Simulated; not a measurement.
# CRh2Ge2Ce, PBE: a self-consistent calculation at fixed positions

Program: an electronic-structure code (development build), plane waves with its own PAW datasets. The cell is a known structure type with other elements put in, then strained and with its atoms displaced. It was generated, and needn't be a real material.

## Input

Lengths are in Å, energies in eV and positions fractional. Keys for the starting density, mixing and convergence are left out.

```yaml
crystal:
  lattice:
    - [-0.013912, 4.287293, -0.008239]
    - [4.233539, -0.013912, -0.022838]
    - [2.14005, 2.147599, -5.729682]
  atoms:
    - { symbol: C, position: [0.995325, 2.8e-05, 0.996121] }
    - { symbol: Rh, position: [0.752386, 0.251789, 0.499023], spin: 1, spin_axis: [0.83132, -0.08355, -0.54947] }
    - { symbol: Rh, position: [0.247996, 0.746567, 0.49834], spin: 1, spin_axis: [0.66353, 0.42207, -0.61773] }
    - { symbol: Ge, position: [0.142222, 0.143511, 0.709957] }
    - { symbol: Ge, position: [0.853086, 0.850988, 0.297612] }
    - { symbol: Ce, position: [0.499322, 0.508928, 0.993918], spin: 1, spin_axis: [0.84395, -0.29699, 0.44671] }
kpoints:
  mp_grid: { grid: [5, 5, 3], shift: [0.0, 0.0, 0.0] }
magnetization:
  noncollinear: true
  spin_orbit: false
scf:
  occupations: { method: fermi_dirac }
hamiltonian:
  pseudopotentials: { kind: paw }
  xc: pbe
basis:
  ecutwfc: 420
```

## Result

- Free energy: -28223.1415 eV per cell, -4703.8569 eV per atom (its zero depends on the PAW datasets)
- Energy extrapolated to zero smearing: -28223.0131 eV per cell
- Valence electrons: 78
- k-points at the start of the run: 75
- Spin: spinor wavefunctions
- Total spin moment of the cell: about (0.9, -0.3, 0.5) μB

Electrons near each atom are the smooth valence density's integral over a sphere (radii in Å: C 1.06, Rh 1.40, Ge 1.40, Ce 1.40). The spheres may overlap, only waves up to 11 Å⁻¹ are summed, and the values aren't ionic charges. The spin moments are the program's own, under a smooth weight round each atom that overlaps its neighbours', so an atom can show some of a neighbour's spin and they needn't add up to the total.

| Atom | Electrons | Spin moment (x, y, z), μB |
|---|---|---|
| C 1 | 4.30 | -0.01, 0.00, 0.00 |
| Rh 2 | 16.47 | 0.00, 0.00, 0.00 |
| Rh 3 | 16.47 | 0.00, 0.00, 0.00 |
| Ge 4 | 14.15 | 0.00, 0.00, 0.00 |
| Ge 5 | 14.01 | 0.00, 0.00, 0.00 |
| Ce 6 | 9.15 | 0.73, -0.26, 0.40 |

Long-wave Fourier components of the smooth valence density, as its integral over the cell times exp(-iG·r), in electrons:

| h k l | d, Å | Re | Im |
|---|---|---|---|
| 0 0 1 | 5.714 | -24.1 | 0.34 |
| 1 0 1 | 4.019 | 9.07 | -0.24 |
| 1 0 0 | 4.009 | 10.4 | 0.26 |
| 0 1 1 | 3.984 | 10.2 | 0.12 |
| 0 1 0 | 3.956 | 9.41 | 0.60 |
| 1 -1 0 | 3.022 | 4.91 | 0.45 |
| 1 1 1 | 3.002 | 4.91 | -0.04 |
| 0 0 2 | 2.857 | 11.0 | 1.55 |
| 1 0 2 | 2.853 | -19.0 | 0.44 |
| 0 1 2 | 2.847 | -19.7 | 0.56 |
| 1 0 -1 | 2.842 | -19.4 | -0.52 |
| 0 1 -1 | 2.817 | -18.7 | -0.39 |
| 1 -1 -1 | 2.677 | 20.4 | -0.29 |
| 1 1 2 | 2.669 | 19.8 | 0.74 |

This state isn't known to be the ground state. An open f shell has many self-consistent states, and a run often ends in a higher one.
